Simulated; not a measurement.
# F6MgPd, RPBE with spin-orbit coupling: a self-consistent calculation at fixed positions

Program: an electronic-structure code (development build), plane waves with its own PAW datasets. The cell is strained, with displaced atoms. It was generated, and needn't be a real material.

## Input

Lengths are in Å, energies in eV and positions fractional. Keys for the starting density, mixing and convergence are left out.

```yaml
crystal:
  lattice:
    - [2.545745, 4.419505, 0.013138]
    - [-2.491648, 4.388272, -0.046258]
    - [0.035559, -2.953179, 4.524495]
  atoms:
    - { symbol: F, position: [0.256127, 0.623538, 0.776863] }
    - { symbol: F, position: [0.900627, 0.23795, 0.770861] }
    - { symbol: F, position: [0.629042, 0.89761, 0.775775] }
    - { symbol: F, position: [0.759284, 0.386825, 0.237849] }
    - { symbol: F, position: [0.095605, 0.756289, 0.225713] }
    - { symbol: F, position: [0.36976, 0.103185, 0.222816] }
    - { symbol: Mg, position: [0.50419, 0.492609, 0.497102] }
    - { symbol: Pd, position: [0.000237, 0.001254, 0.998163], spin: 1, spin_axis: [0.00658, -0.54657, 0.83739] }
kpoints:
  mp_grid: { grid: [4, 5, 4], shift: [0.0, 0.0, 0.0] }
magnetization:
  noncollinear: true
  spin_orbit: true
scf:
  occupations: { method: fermi_dirac }
hamiltonian:
  pseudopotentials: { kind: paw_fr }
  xc: rpbe
basis:
  ecutwfc: 420
```

## Result

- Free energy: -13771.8605 eV per cell, -1721.4826 eV per atom (its zero depends on the PAW datasets)
- Energy extrapolated to zero smearing: -13771.8605 eV per cell
- Valence electrons: 70
- k-points at the start of the run: 80
- Spin: spinor wavefunctions, with every site's spin moment under 0.01 μB

Electrons near each atom are the smooth valence density's integral over a sphere (radii in Å: F 0.96, Mg 1.40, Pd 1.40). The spheres may overlap, only waves up to 11 Å⁻¹ are summed, and the values aren't ionic charges.

| Atom | Electrons |
|---|---|
| F 1 | 6.75 |
| F 2 | 6.76 |
| F 3 | 6.74 |
| F 4 | 6.74 |
| F 5 | 6.74 |
| F 6 | 6.75 |
| Mg 7 | 9.29 |
| Pd 8 | 18.48 |

Long-wave Fourier components of the smooth valence density, as its integral over the cell times exp(-iG·r), in electrons:

| h k l | d, Å | Re | Im |
|---|---|---|---|
| 0 0 1 | 4.512 | 11.6 | -0.04 |
| 1 0 0 | 4.201 | 7.62 | 0.27 |
| 1 1 -1 | 4.197 | 7.50 | -0.81 |
| 0 1 0 | 4.111 | 7.27 | -0.18 |
| 0 1 -1 | 3.700 | 24.3 | -0.09 |
| 1 1 0 | 3.678 | 24.0 | -0.41 |
| 1 0 -1 | 3.658 | 23.9 | -0.47 |
| 1 0 1 | 2.704 | 14.0 | -1.08 |
| 1 1 -2 | 2.693 | 13.9 | -0.65 |
| 0 1 1 | 2.640 | 14.5 | 1.37 |
| 2 1 -1 | 2.550 | 2.24 | 0.04 |
| 1 2 -1 | 2.523 | 0.85 | -0.08 |
| 1 -1 0 | 2.518 | 3.37 | -0.28 |
| 0 1 -2 | 2.324 | 2.45 | 0.22 |

This state isn't known to be the ground state.
